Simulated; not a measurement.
# F6CdTi, r2SCAN +U: a self-consistent calculation at fixed positions

Program: an electronic-structure code (development build), plane waves with its own PAW datasets. The cell is a slab in vacuum. It was generated, and needn't be a real material.

## Input

Lengths are in Å, energies in eV and positions fractional. Keys for the starting density, mixing and convergence are left out.

```yaml
crystal:
  lattice:
    - [5.330998, 0.0, 0.0]
    - [2.693269, 5.016569, 0.0]
    - [0.0, 0.0, 17.249289]
  atoms:
    - { symbol: F, position: [0.870027, 0.131725, 0.0685], spin: 0.0 }
    - { symbol: F, position: [0.858349, 0.002411, 0.23642], spin: 0.0 }
    - { symbol: F, position: [0.383986, 0.008587, 0.163795], spin: 0.0 }
    - { symbol: F, position: [0.857042, 0.655538, 0.130874], spin: 0.0 }
    - { symbol: F, position: [0.480005, 0.571158, 0.223542], spin: 0.0 }
    - { symbol: F, position: [0.372636, 0.769328, 0.012491], spin: 0.0 }
    - { symbol: Cd, position: [0.686424, 0.773966, 0.228139], spin: 0.0 }
    - { symbol: Ti, position: [0.38482, 0.401764, 0.099907], spin: 1.0 }
kpoints:
  mp_grid: { grid: [4, 4, 1], shift: [0.5, 0.5, 0.0] }
magnetization:
  spin_polarized: true
scf:
  occupations: { method: fermi_dirac, width: 0.0667 }
hamiltonian:
  pseudopotentials: { kind: paw }
  xc: r2scan
  hubbard:
    projectors: all-electron-ortho-atomic
    sites: [{ species: Ti, l: d, u_eff: 2.86 }]
basis:
  ecutwfc: 500
```

## Result

- Free energy: -15623.7267 eV per cell, -1952.9658 eV per atom (its zero depends on the PAW datasets)
- Energy extrapolated to zero smearing: -15623.6857 eV per cell
- Valence electrons: 74
- k-points at the start of the run: 8
- Spin: collinear
- Total spin moment of the cell: about 0.0 μB

Electrons near each atom are the smooth valence density's integral over a sphere (radii in Å: F 0.96, Cd 1.40, Ti 1.40). The spheres may overlap, only waves up to 11 Å⁻¹ are summed, and the values aren't ionic charges. The spin moments are the program's own, from other spheres that don't overlap.

| Atom | Electrons | Spin moment, μB |
|---|---|---|
| F 1 | 6.55 | -0.22 |
| F 2 | 6.67 | -0.21 |
| F 3 | 6.73 | -0.12 |
| F 4 | 6.75 | -0.10 |
| F 5 | 6.71 | -0.09 |
| F 6 | 6.49 | -0.40 |
| Cd 7 | 19.56 | -0.14 |
| Ti 8 | 9.81 | 1.06 |

Eigenvalues of the Hubbard occupation matrices (spin up; spin down):

- Ti 8 3d: 0.06 0.07 0.09 0.33 0.98; 0.02 0.04 0.04 0.06 0.12

Long-wave Fourier components of the smooth valence density, as the integral over the cell of the density times exp(-iG·r), in electrons:

| h k l | d, Å | Re | Im |
|---|---|---|---|
| 0 0 1 | 17.249 | 35.5 | -54.6 |
| 0 0 2 | 8.625 | -20.4 | -37.9 |
| 0 0 3 | 5.750 | -18.5 | 6.68 |
| 0 1 0 | 5.017 | 3.96 | 20.8 |
| 0 1 1 | 4.817 | 17.6 | 0.42 |
| 0 1 -1 | 4.817 | -18.2 | 7.84 |
| 1 1 0 | 4.718 | -4.37 | -1.13 |
| 1 0 0 | 4.697 | -16.2 | 14.4 |
| 1 1 1 | 4.551 | 4.29 | 9.78 |
| 1 1 -1 | 4.551 | 3.28 | -10.6 |
| 1 0 1 | 4.532 | 10.2 | 10.7 |
| 1 0 -1 | 4.532 | -24.3 | -13.3 |
| 0 1 2 | 4.336 | -1.66 | -14.9 |
| 0 1 -2 | 4.336 | -7.28 | -17.6 |

This state isn't known to be the ground state.
